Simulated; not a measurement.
# RbZn4As3, r2SCAN: a self-consistent calculation at fixed positions

Program: an electronic-structure code (development build), plane waves with its own PAW datasets. The cell is strained, with displaced atoms. It was generated, and needn't be a real material.

## Input

Lengths are in Å, energies in eV and positions fractional. Keys for the starting density, mixing and convergence are left out.

```yaml
crystal:
  lattice:
    - [4.219879, 0.030051, 0.014921]
    - [0.030051, 4.134425, 0.081938]
    - [0.037039, 0.203401, 10.434884]
  atoms:
    - { symbol: Rb, position: [0.994686, 0.996774, 0.504417] }
    - { symbol: Zn, position: [0.000783, 0.492979, 0.156585] }
    - { symbol: Zn, position: [0.500384, 0.002559, 0.157792] }
    - { symbol: Zn, position: [0.014771, 0.495839, 0.843446] }
    - { symbol: Zn, position: [0.496034, 0.993045, 0.843659] }
    - { symbol: As, position: [0.499973, 0.510705, 0.292753] }
    - { symbol: As, position: [0.492677, 0.49602, 0.706809] }
    - { symbol: As, position: [0.99401, 0.993879, 0.001113] }
kpoints:
  mp_grid: { grid: [4, 4, 2], shift: [0.0, 0.5, 0.5] }
magnetization:
  spin_polarized: false
scf:
  occupations: { method: fermi_dirac, width: 0.0461 }
  lower_state_search: "off"
hamiltonian:
  pseudopotentials: { kind: paw }
  xc: r2scan
basis:
  ecutwfc: 500
```

## Result

- Free energy: -31177.4726 eV per cell, -3897.1841 eV per atom (its zero depends on the PAW datasets)
- Energy extrapolated to zero smearing: -31177.4726 eV per cell
- Valence electrons: 102
- k-points at the start of the run: 16
- Spin: not polarised

Electrons near each atom are the smooth valence density's integral over a sphere (radii in Å: Rb 1.40, Zn 1.40, As 1.40). The spheres may overlap, only waves up to 11 Å⁻¹ are summed, and the values aren't ionic charges.

| Atom | Electrons |
|---|---|
| Rb 1 | 7.48 |
| Zn 2 | 11.25 |
| Zn 3 | 11.27 |
| Zn 4 | 11.24 |
| Zn 5 | 11.25 |
| As 6 | 14.19 |
| As 7 | 14.20 |
| As 8 | 14.31 |

Long-wave Fourier components of the smooth valence density, as its integral over the cell times exp(-iG·r), in electrons:

| h k l | d, Å | Re | Im |
|---|---|---|---|
| 0 0 1 | 10.429 | 24.0 | 0.06 |
| 0 0 2 | 5.214 | -19.0 | -0.54 |
| 1 0 0 | 4.220 | -6.50 | -1.09 |
| 0 1 0 | 4.132 | -6.41 | 0.67 |
| 1 0 1 | 3.921 | 14.0 | -0.12 |
| 1 0 -1 | 3.902 | 11.1 | -0.33 |
| 0 1 1 | 3.894 | 12.9 | -0.01 |
| 0 1 -1 | 3.791 | 11.9 | -0.01 |
| 0 0 3 | 3.476 | -13.4 | 0.49 |
| 0 1 2 | 3.302 | 32.6 | -0.03 |
| 1 0 2 | 3.291 | 34.5 | 0.94 |
| 1 0 -2 | 3.269 | 33.0 | 1.84 |
| 0 1 -2 | 3.178 | 33.8 | 0.54 |
| 1 1 0 | 2.973 | 0.73 | 0.84 |

This state isn't known to be the ground state.
